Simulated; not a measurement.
# Ti2S2Te, r2SCAN: a self-consistent calculation at fixed positions

Program: an electronic-structure code (development build), plane waves with its own PAW datasets. The cell is a slab in vacuum. It was generated, and needn't be a real material.

## Input

Lengths are in Å, energies in eV and positions fractional. Keys for the starting density, mixing and convergence are left out.

```yaml
crystal:
  lattice:
    - [4.308331, 0.0, 0.0]
    - [-2.53647, 8.094831, 0.0]
    - [0.0, 0.0, 19.05330134]
  atoms:
    - { symbol: Ti, position: [0.375526, 0.897462, 0.55388309] }
    - { symbol: Ti, position: [0.121718, 0.390204, 0.52975998] }
    - { symbol: S, position: [0.636608, 0.417001, 0.45518429] }
    - { symbol: S, position: [0.22909, 0.690972, 0.44742718] }
    - { symbol: Te, position: [0.932263, 0.085595, 0.44611691] }
kpoints:
  mp_grid: { grid: [5, 3, 1], shift: [0.0, 0.0, 0.0] }
magnetization:
  spin_polarized: false
scf:
  occupations: { method: cold, width: 0.0974 }
  lower_state_search: "off"
hamiltonian:
  pseudopotentials: { kind: paw }
  xc: r2scan
efield:
  axis: 3
  dipole_correction: true
  amplitude: -0.037
basis:
  ecutwfc: 500
```

## Result

- Free energy: -13810.8511 eV per cell, -2762.1702 eV per atom (its zero depends on the PAW datasets)
- Energy extrapolated to zero smearing: -13810.8514 eV per cell
- Valence electrons: 52
- k-points at the start of the run: 8
- Spin: not polarised

Electrons near each atom are the smooth valence density's integral over a sphere (radii in Å: Ti 1.40, S 1.32, Te 1.40). The spheres may overlap, only waves up to 11 Å⁻¹ are summed, and the values aren't ionic charges.

| Atom | Electrons |
|---|---|
| Ti 1 | 10.28 |
| Ti 2 | 10.42 |
| S 3 | 5.09 |
| S 4 | 5.00 |
| Te 5 | 13.91 |

Long-wave Fourier components of the smooth valence density, as its integral over the cell times exp(-iG·r), in electrons:

| h k l | d, Å | Re | Im |
|---|---|---|---|
| 0 0 1 | 19.053 | -48.8 | -2.78 |
| 0 0 2 | 9.527 | 40.0 | 4.87 |
| 0 1 0 | 8.095 | 6.29 | -5.50 |
| 0 1 1 | 7.450 | -7.90 | 4.56 |
| 0 1 -1 | 7.450 | -3.04 | 6.29 |
| 0 0 3 | 6.351 | -27.9 | -5.69 |
| 0 1 2 | 6.169 | 7.60 | -3.48 |
| 0 1 -2 | 6.169 | -1.11 | -6.90 |
| 0 1 3 | 4.997 | -5.58 | 2.29 |
| 0 1 -3 | 4.997 | 5.25 | 7.27 |
| 0 0 4 | 4.763 | 15.1 | 5.00 |
| 1 -1 0 | 4.209 | -5.89 | 14.3 |
| 1 0 0 | 4.111 | 8.77 | -8.09 |
| 1 -1 1 | 4.110 | 6.75 | -17.8 |

This state isn't known to be the ground state.
